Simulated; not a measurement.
# YNi2Si2, r2SCAN: a self-consistent calculation at fixed positions

Program: an electronic-structure code (development build), plane waves with its own PAW datasets. The cell is a known structure type with other elements put in, then strained and with its atoms displaced. It was generated, and needn't be a real material.

## Input

Lengths are in Å, energies in eV and positions fractional. Keys for the starting density, mixing and convergence are left out.

```yaml
crystal:
  lattice:
    - [0.057879, 3.783302, 0.056493]
    - [4.070958, 0.057879, -0.043948]
    - [2.115912, 1.854398, -4.859655]
  atoms:
    - { symbol: "Y", position: [0.979688, 0.049581, 0.98373] }
    - { symbol: Ni, position: [0.765519, 0.199772, 0.477751] }
    - { symbol: Ni, position: [0.192045, 0.734122, 0.569668] }
    - { symbol: Si, position: [0.277717, 0.324346, 0.261291] }
    - { symbol: Si, position: [0.595689, 0.693367, 0.763813] }
kpoints:
  mp_grid: { grid: [5, 5, 4], shift: [0.0, 0.5, 0.0] }
magnetization:
  spin_polarized: false
scf:
  occupations: { method: cold, width: 0.2686 }
  lower_state_search: "off"
hamiltonian:
  pseudopotentials: { kind: paw }
  xc: r2scan
basis:
  ecutwfc: 500
```

## Result

- Free energy: -16830.1471 eV per cell, -3366.0294 eV per atom (its zero depends on the PAW datasets)
- Energy extrapolated to zero smearing: -16830.1483 eV per cell
- Valence electrons: 55
- k-points at the start of the run: 51
- Spin: not polarised

Electrons near each atom are the smooth valence density's integral over a sphere (radii in Å: Y 1.40, Ni 1.38, Si 1.40). The spheres may overlap, only waves up to 11 Å⁻¹ are summed, and the values aren't ionic charges.

| Atom | Electrons |
|---|---|
| Y 1 | 8.95 |
| Ni 2 | 18.45 |
| Ni 3 | 18.22 |
| Si 4 | 4.29 |
| Si 5 | 4.32 |

Long-wave Fourier components of the smooth valence density, as its integral over the cell times exp(-iG·r), in electrons:

| h k l | d, Å | Re | Im |
|---|---|---|---|
| 0 0 1 | 4.864 | -22.5 | 5.41 |
| 0 1 1 | 3.784 | -8.53 | -1.63 |
| 0 1 0 | 3.725 | 7.98 | -1.29 |
| 1 0 0 | 3.559 | 11.3 | 1.01 |
| 1 0 1 | 3.490 | 5.13 | 0.50 |
| 1 1 1 | 2.812 | -19.4 | -4.97 |
| 1 -1 0 | 2.729 | -18.9 | 4.58 |
| 0 1 2 | 2.563 | 20.6 | -2.03 |
| 0 1 -1 | 2.509 | 9.05 | -0.09 |
| 1 0 -1 | 2.497 | -6.92 | -2.89 |
| 1 1 0 | 2.441 | 26.1 | 7.10 |
| 0 0 2 | 2.432 | 22.2 | -5.01 |
| 1 1 2 | 2.428 | 26.2 | 1.11 |
| 1 0 2 | 2.427 | -3.98 | 2.82 |

This state isn't known to be the ground state.
